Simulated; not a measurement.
# Sb3CuHf2, PBE0: a self-consistent calculation at fixed positions

Program: an electronic-structure code (development build), plane waves with its own PAW datasets. The cell is strained, with displaced atoms. It was generated, and needn't be a real material.

## Input

Lengths are in Å, energies in eV and positions fractional. Keys for the starting density, mixing and convergence are left out.

```yaml
crystal:
  lattice:
    - [3.972894, 0.001288, 0.003555]
    - [0.001288, 3.944695, 0.034987]
    - [0.007792, 0.076678, 8.632462]
  atoms:
    - { symbol: Sb, position: [0.459109, 0.480585, 0.984517] }
    - { symbol: Cu, position: [0.985423, 0.031497, 0.974035], spin: 1.0 }
    - { symbol: Hf, position: [0.977609, 0.471241, 0.747749] }
    - { symbol: Hf, position: [0.513919, 0.00868, 0.24576] }
    - { symbol: Sb, position: [0.954077, 0.498884, 0.363611] }
    - { symbol: Sb, position: [0.533104, 0.9717, 0.630287] }
kpoints:
  mp_grid: { grid: [3, 3, 1], shift: [0, 0, 0] }
magnetization:
  spin_polarized: true
scf:
  occupations: { method: fermi_dirac }
hamiltonian:
  pseudopotentials: { kind: paw }
  xc: pbe0
basis:
  ecutwfc: 420
```

## Result

The hybrid ran on the mesh above. Its free energy and density were then corrected to a 5×5×2 mesh, by adding the change that a PBE run showed between the two meshes.

- Free energy: -57528.4764 eV per cell, -9588.0794 eV per atom (its zero depends on the PAW datasets)
- Valence electrons: 116
- k-points at the start of the run: 5
- Spin: collinear
- Total spin moment of the cell: about -0.7 μB

Electrons near each atom are the smooth valence density's integral over a sphere (radii in Å: Sb 1.40, Cu 1.40, Hf 1.40). The spheres may overlap, only waves up to 11 Å⁻¹ are summed, and the values aren't ionic charges. The spin moments are the program's own, from other spheres that don't overlap.

| Atom | Electrons | Spin moment, μB |
|---|---|---|
| Sb 1 | 13.32 | -0.04 |
| Cu 2 | 18.62 | -0.05 |
| Hf 3 | 23.96 | -0.07 |
| Hf 4 | 23.81 | -0.12 |
| Sb 5 | 13.20 | -0.02 |
| Sb 6 | 13.20 | -0.02 |

Long-wave Fourier components of the smooth valence density, as its integral over the cell times exp(-iG·r), in electrons:

| h k l | d, Å | Re | Im |
|---|---|---|---|
| 0 0 1 | 8.631 | 13.6 | 3.99 |
| 0 0 2 | 4.316 | -17.3 | 5.75 |
| 1 0 0 | 3.973 | 5.35 | 8.68 |
| 0 1 0 | 3.944 | 5.17 | -7.40 |
| 0 1 1 | 3.612 | 7.35 | -27.1 |
| 1 0 1 | 3.611 | 4.92 | 20.7 |
| 1 0 -1 | 3.607 | 5.61 | -29.6 |
| 0 1 -1 | 3.564 | 4.06 | 16.0 |
| 0 1 2 | 2.938 | 8.00 | -14.6 |
| 1 0 2 | 2.926 | 4.32 | 14.9 |
| 1 0 -2 | 2.920 | 5.31 | -25.5 |
| 0 1 -2 | 2.886 | 2.87 | 14.7 |
| 0 0 3 | 2.877 | 34.1 | 9.98 |
| 1 1 0 | 2.800 | -26.4 | -3.46 |

This state isn't known to be the ground state.
